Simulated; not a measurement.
# SnSrLi2Se4, r2SCAN: a self-consistent calculation at fixed positions

Program: an electronic-structure code (development build), plane waves with its own PAW datasets. The cell is a known structure type with other elements put in, at an estimated volume. It was generated, and needn't be a real material.

## Input

Lengths are in Å, energies in eV and positions fractional. Keys for the starting density, mixing and convergence are left out.

```yaml
crystal:
  lattice:
    - [-3.432024, 3.432024, 4.080908]
    - [3.432024, -3.432024, 4.080908]
    - [3.432024, 3.432024, -4.080908]
  atoms:
    - { symbol: Sn, position: [0.0, 0.0, 0.0] }
    - { symbol: Sr, position: [0.5, 0.5, 0.0] }
    - { symbol: Li, position: [0.25, 0.75, 0.5] }
    - { symbol: Li, position: [0.75, 0.25, 0.5] }
    - { symbol: Se, position: [0.03526, 0.03526, 0.4132] }
    - { symbol: Se, position: [0.96474, 0.37794, 0.0] }
    - { symbol: Se, position: [0.62206, 0.62206, 0.5868] }
    - { symbol: Se, position: [0.37794, 0.96474, 0.0] }
kpoints:
  mp_grid: { grid: [4, 4, 4], shift: [0.5, 0.5, 0.5] }
magnetization:
  spin_polarized: false
scf:
  occupations: { method: cold, width: 0.0134 }
  lower_state_search: "off"
hamiltonian:
  pseudopotentials: { kind: paw }
  xc: r2scan
basis:
  ecutwfc: 500
```

## Result

- Free energy: -31926.9155 eV per cell, -3990.8644 eV per atom (its zero depends on the PAW datasets)
- Energy extrapolated to zero smearing: -31926.9155 eV per cell
- Valence electrons: 94
- k-points at the start of the run: 11
- Spin: not polarised

Electrons near each atom are the smooth valence density's integral over a sphere (radii in Å: Sn 1.40, Sr 1.40, Li 1.40, Se 1.40). The spheres may overlap, only waves up to 11 Å⁻¹ are summed, and the values aren't ionic charges.

| Atom | Electrons |
|---|---|
| Sn 1 | 12.47 |
| Sr 2 | 7.96 |
| Li 3 | 2.78 |
| Li 4 | 2.78 |
| Se 5 | 15.20 |
| Se 6 | 15.20 |
| Se 7 | 15.20 |
| Se 8 | 15.20 |

Long-wave Fourier components of the smooth valence density, as its integral over the cell times exp(-iG·r), in electrons:

| h k l | d, Å | Re | Im |
|---|---|---|---|
| 0 1 0 | 5.253 | 11.1 | 0.00 |
| 0 1 -1 | 5.253 | 11.1 | 0.00 |
| 1 0 0 | 5.253 | 11.1 | 0.00 |
| 1 0 -1 | 5.253 | 11.1 | 0.00 |
| 0 0 1 | 4.854 | 17.2 | 0.00 |
| 1 -1 0 | 4.854 | 17.2 | 0.00 |
| 1 1 -1 | 4.081 | -16.5 | 0.00 |
| 1 -1 1 | 3.432 | -22.4 | 0.00 |
| 1 -1 -1 | 3.432 | -22.4 | 0.00 |
| 0 2 -1 | 3.123 | 15.2 | 34.9 |
| 1 1 0 | 3.123 | 15.2 | -34.9 |
| 1 1 -2 | 3.123 | 15.2 | -34.9 |
| 2 0 -1 | 3.123 | 15.2 | 34.9 |
| 0 1 1 | 2.873 | -1.22 | -18.8 |

This state isn't known to be the ground state.
